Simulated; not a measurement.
# Bi2Fe2O6, LDA: a self-consistent calculation at fixed positions

Program: an electronic-structure code (development build), plane waves with its own PAW datasets. The cell matches entry 2102915 of the Crystallography Open Database, at 0.995 times its volume per atom.

## Input

Lengths are in Å, energies in eV and positions fractional. Keys for the starting density, mixing and convergence are left out.

```yaml
crystal:
  lattice:
    - [2.79582652, 1.61417568, 4.64079128]
    - [-2.79582652, 1.61417568, 4.64079128]
    - [0.0, -3.22835137, 4.64079128]
  atoms:
    - { symbol: Bi, position: [0.0, 0.0, 0.0] }
    - { symbol: Bi, position: [0.5, 0.5, 0.5] }
    - { symbol: Fe, position: [0.22153, 0.22153, 0.22153] }
    - { symbol: Fe, position: [0.72153, 0.72153, 0.72153] }
    - { symbol: O, position: [0.40139, 0.52219, 0.93599] }
    - { symbol: O, position: [0.93599, 0.40139, 0.52219] }
    - { symbol: O, position: [0.52219, 0.93599, 0.40139] }
    - { symbol: O, position: [0.43599, 0.02219, 0.90139] }
    - { symbol: O, position: [0.02219, 0.90139, 0.43599] }
    - { symbol: O, position: [0.90139, 0.43599, 0.02219] }
kpoints:
  mp_grid: { grid: [4, 4, 4], shift: [0.5, 0.5, 0.5] }
magnetization:
  spin_polarized: false
scf:
  occupations: { method: fermi_dirac }
  lower_state_search: "off"
hamiltonian:
  pseudopotentials: { kind: paw }
  xc: lda
basis:
  ecutwfc: 420
```

## Result

- Free energy: -36338.6389 eV per cell, -3633.8639 eV per atom (its zero depends on the PAW datasets)
- Energy extrapolated to zero smearing: -36338.4603 eV per cell
- Valence electrons: 98
- k-points at the start of the run: 10
- Spin: not polarised

Electrons near each atom are the smooth valence density's integral over a sphere (radii in Å: Bi 1.40, Fe 1.40, O 0.95). The spheres may overlap, only waves up to 11 Å⁻¹ are summed, and the values aren't ionic charges.

| Atom | Electrons |
|---|---|
| Bi 1 | 12.64 |
| Bi 2 | 12.64 |
| Fe 3 | 16.12 |
| Fe 4 | 16.12 |
| O 5 | 5.58 |
| O 6 | 5.58 |
| O 7 | 5.58 |
| O 8 | 5.58 |
| O 9 | 5.58 |
| O 10 | 5.58 |

Long-wave Fourier components of the smooth valence density, as its integral over the cell times exp(-iG·r), in electrons:

| h k l | d, Å | Re | Im |
|---|---|---|---|
| 0 1 1 | 3.975 | -10.4 | -15.6 |
| 1 0 1 | 3.975 | -10.4 | -15.6 |
| 1 1 0 | 3.975 | -10.4 | -15.6 |
| 1 1 2 | 2.826 | 26.7 | 8.33 |
| 1 2 1 | 2.826 | 26.7 | 8.33 |
| 2 1 1 | 2.826 | 26.7 | 8.33 |
| 1 -1 0 | 2.796 | 26.9 | 0.00 |
| 0 1 -1 | 2.796 | 26.9 | 0.00 |
| 1 0 -1 | 2.796 | 26.9 | 0.00 |
| 0 1 2 | 2.395 | -8.15 | 6.65 |
| 0 2 1 | 2.395 | 8.15 | -6.65 |
| 1 0 2 | 2.395 | 8.15 | -6.65 |
| 1 2 0 | 2.395 | -8.15 | 6.65 |
| 2 0 1 | 2.395 | -8.15 | 6.65 |

This state isn't known to be the ground state.
